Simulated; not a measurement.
# Cu2Si2Ho, r2SCAN: a self-consistent calculation at fixed positions

Program: an electronic-structure code (development build), plane waves with its own PAW datasets. The cell is a known structure type with other elements put in, then strained and with its atoms displaced. It was generated, and needn't be a real material.

## Input

Lengths are in Å, energies in eV and positions fractional. Keys for the starting density, mixing and convergence are left out.

```yaml
crystal:
  lattice:
    - [0.093553, 3.858934, 0.098709]
    - [3.941926, 0.093553, -0.017954]
    - [2.040612, 1.850492, -4.756507]
  atoms:
    - { symbol: Cu, position: [0.720222, 0.257984, 0.502841] }
    - { symbol: Cu, position: [0.257869, 0.728951, 0.500176] }
    - { symbol: Si, position: [0.338817, 0.37813, 0.266743] }
    - { symbol: Si, position: [0.581866, 0.65924, 0.754679] }
    - { symbol: Ho, position: [0.007381, 0.013602, 0.002377] }
kpoints:
  mp_grid: { grid: [5, 5, 4], shift: [0.5, 0.5, 0.5] }
magnetization:
  spin_polarized: false
scf:
  occupations: { method: fermi_dirac }
  lower_state_search: standard
hamiltonian:
  pseudopotentials: { kind: paw }
  xc: r2scan
basis:
  ecutwfc: 500
```

## Result

- Free energy: -25870.6195 eV per cell, -5174.1239 eV per atom (its zero depends on the PAW datasets)
- Energy extrapolated to zero smearing: -25870.4338 eV per cell
- Valence electrons: 67
- k-points at the start of the run: 50
- Spin: not polarised

Electrons near each atom are the smooth valence density's integral over a sphere (radii in Å: Cu 1.40, Si 1.40, Ho 1.40). The spheres may overlap, only waves up to 11 Å⁻¹ are summed, and the values aren't ionic charges.

| Atom | Electrons |
|---|---|
| Cu 1 | 19.24 |
| Cu 2 | 19.27 |
| Si 3 | 3.95 |
| Si 4 | 3.94 |
| Ho 5 | 19.04 |

Long-wave Fourier components of the smooth valence density, as its integral over the cell times exp(-iG·r), in electrons:

| h k l | d, Å | Re | Im |
|---|---|---|---|
| 0 0 1 | 4.792 | -16.9 | 0.08 |
| 0 1 1 | 3.657 | 15.8 | -0.94 |
| 1 0 0 | 3.640 | 9.09 | -1.62 |
| 0 1 0 | 3.628 | 10.1 | -1.16 |
| 1 0 1 | 3.511 | 16.2 | -1.13 |
| 1 1 1 | 2.823 | -13.6 | -4.63 |
| 1 -1 0 | 2.689 | -13.2 | 0.33 |
| 1 0 -1 | 2.524 | 16.0 | 0.15 |
| 0 1 2 | 2.495 | 9.53 | -1.61 |
| 0 1 -1 | 2.467 | 14.6 | -0.76 |
| 1 1 0 | 2.465 | 37.6 | 1.36 |
| 1 1 2 | 2.401 | 36.9 | 0.53 |
| 1 0 2 | 2.398 | 9.30 | -0.90 |
| 0 0 2 | 2.396 | 36.2 | -0.69 |

This state isn't known to be the ground state.
